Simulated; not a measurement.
# F2Sr2Se2Cu2, r2SCAN +U: a self-consistent calculation at fixed positions

Program: an electronic-structure code (development build), plane waves with its own PAW datasets. The cell matches entry 1528748 of the Crystallography Open Database, at 1.033 times its volume per atom.

## Input

Lengths are in Å, energies in eV and positions fractional. Keys for the starting density, mixing and convergence are left out.

```yaml
crystal:
  lattice:
    - [4.10750565, 0.0, 0.0]
    - [0.0, 4.10750565, 0.0]
    - [0.0, 0.0, 8.93885428]
  atoms:
    - { symbol: F, position: [0.25, 0.75, 0.5] }
    - { symbol: F, position: [0.75, 0.25, 0.5] }
    - { symbol: Sr, position: [0.25, 0.25, 0.1601] }
    - { symbol: Sr, position: [0.75, 0.75, 0.8399] }
    - { symbol: Se, position: [0.25, 0.25, 0.6708] }
    - { symbol: Se, position: [0.75, 0.75, 0.3292] }
    - { symbol: Cu, position: [0.25, 0.75, 0.0], spin: 1.0 }
    - { symbol: Cu, position: [0.75, 0.25, 0.0], spin: -1.0 }
kpoints:
  mp_grid: { grid: [5, 5, 2], shift: [0.0, 0.0, 0.0] }
magnetization:
  spin_polarized: true
scf:
  occupations: { method: fermi_dirac }
hamiltonian:
  pseudopotentials: { kind: paw }
  xc: r2scan
  hubbard:
    projectors: all-electron-ortho-atomic
    sites: [{ species: Cu, l: d, u_eff: 4.42 }]
basis:
  ecutwfc: 500
```

## Result

- Free energy: -32940.9672 eV per cell, -4117.6209 eV per atom (its zero depends on the PAW datasets)
- Energy extrapolated to zero smearing: -32940.8841 eV per cell
- Valence electrons: 104
- k-points at the start of the run: 12
- Spin: collinear
- Total spin moment of the cell: about -3.4 μB

Electrons near each atom are the smooth valence density's integral over a sphere (radii in Å: F 0.96, Sr 1.40, Se 1.40, Cu 1.40). The spheres may overlap, only waves up to 11 Å⁻¹ are summed, and the values aren't ionic charges. The spin moments are the program's own, from other spheres that don't overlap.

| Atom | Electrons | Spin moment, μB |
|---|---|---|
| F 1 | 6.58 | -0.38 |
| F 2 | 6.58 | -0.38 |
| Sr 3 | 8.37 | -0.03 |
| Sr 4 | 8.37 | -0.03 |
| Se 5 | 14.67 | -0.76 |
| Se 6 | 14.67 | -0.76 |
| Cu 7 | 18.77 | -0.07 |
| Cu 8 | 18.77 | -0.07 |

Long-wave Fourier components of the smooth valence density, as its integral over the cell times exp(-iG·r), in electrons:

| h k l | d, Å | Re | Im |
|---|---|---|---|
| 0 0 1 | 8.939 | 18.0 | 0.00 |
| 0 0 2 | 4.469 | 26.1 | 0.00 |
| 0 1 1 | 3.732 | 11.8 | 0.00 |
| 0 1 -1 | 3.732 | -11.8 | 0.00 |
| 1 0 1 | 3.732 | 11.8 | 0.00 |
| 1 0 -1 | 3.732 | -11.8 | 0.00 |
| 0 1 2 | 3.024 | -26.6 | 0.00 |
| 0 1 -2 | 3.024 | 26.6 | 0.00 |
| 1 0 2 | 3.024 | -26.6 | 0.00 |
| 1 0 -2 | 3.024 | 26.6 | 0.00 |
| 0 0 3 | 2.980 | 30.5 | 0.00 |
| 1 1 0 | 2.904 | 9.58 | 0.00 |
| 1 -1 0 | 2.904 | -9.58 | 0.00 |
| 1 1 1 | 2.762 | 22.8 | 0.00 |

This state isn't known to be the ground state.
